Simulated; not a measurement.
# Sc3OsC4, a composed functional: a self-consistent calculation at fixed positions

Program: an electronic-structure code (development build), plane waves with its own PAW datasets. The cell is strained, with displaced atoms. It was generated, and needn't be a real material.

## Input

Lengths are in Å, energies in eV and positions fractional. Keys for the starting density, mixing and convergence are left out.

```yaml
crystal:
  lattice:
    - [-0.018798, 4.498964, -0.051106]
    - [3.353729, -0.013962, 0.014191]
    - [1.641113, 2.312993, -6.254921]
  atoms:
    - { symbol: Sc, position: [0.476893, 0.967227, 0.020151] }
    - { symbol: Sc, position: [0.17327, 0.220169, 0.596754] }
    - { symbol: Sc, position: [0.797659, 0.785474, 0.387312] }
    - { symbol: Os, position: [0.988549, 0.488212, 0.040746] }
    - { symbol: C, position: [0.562857, 0.371118, 0.23345] }
    - { symbol: C, position: [0.2281, 0.332897, 0.226569] }
    - { symbol: C, position: [0.501927, 0.576381, 0.713375] }
    - { symbol: C, position: [0.741207, 0.612306, 0.735554] }
kpoints:
  mp_grid: { grid: [3, 4, 2], shift: [0, 0, 0] }
magnetization:
  spin_polarized: false
scf:
  occupations: { method: gaussian, width: 0.0305 }
hamiltonian:
  pseudopotentials: { kind: paw }
  xc: { preset: r2scan0, exx: 0.38 }
basis:
  ecutwfc: 500
```

## Result

The hybrid ran on the mesh above. Its free energy and density were then corrected to a 4×6×3 mesh, by adding the change that an r2SCAN run showed between the two meshes.

- Free energy: -18815.7331 eV per cell, -2351.9666 eV per atom (its zero depends on the PAW datasets)
- Valence electrons: 65
- k-points at the start of the run: 14
- Spin: not polarised

Electrons near each atom are the smooth valence density's integral over a sphere (radii in Å: Sc 1.40, Os 1.40, C 1.06). The spheres may overlap, only waves up to 11 Å⁻¹ are summed, and the values aren't ionic charges.

| Atom | Electrons |
|---|---|
| Sc 1 | 10.05 |
| Sc 2 | 9.59 |
| Sc 3 | 10.00 |
| Os 4 | 15.50 |
| C 5 | 4.30 |
| C 6 | 4.30 |
| C 7 | 4.72 |
| C 8 | 4.70 |

Long-wave Fourier components of the smooth valence density, as its integral over the cell times exp(-iG·r), in electrons:

| h k l | d, Å | Re | Im |
|---|---|---|---|
| 0 0 1 | 6.235 | 7.73 | -5.58 |
| 1 0 1 | 4.262 | 3.53 | -3.16 |
| 1 0 0 | 4.201 | 4.44 | 1.50 |
| 0 1 0 | 3.245 | -7.78 | -0.52 |
| 0 1 1 | 3.232 | -3.50 | 0.28 |
| 0 0 2 | 3.118 | 8.41 | -8.70 |
| 1 0 2 | 3.088 | -3.91 | -4.85 |
| 1 0 -1 | 3.019 | -4.09 | 0.94 |
| 1 -1 0 | 2.699 | 3.37 | 0.25 |
| 1 1 1 | 2.678 | 1.67 | 2.13 |
| 0 1 -1 | 2.621 | -4.55 | 0.11 |
| 0 1 2 | 2.599 | -5.77 | 4.95 |
| 1 -1 1 | 2.495 | -22.0 | 2.21 |
| 1 1 2 | 2.467 | -20.3 | 1.29 |

This state isn't known to be the ground state.
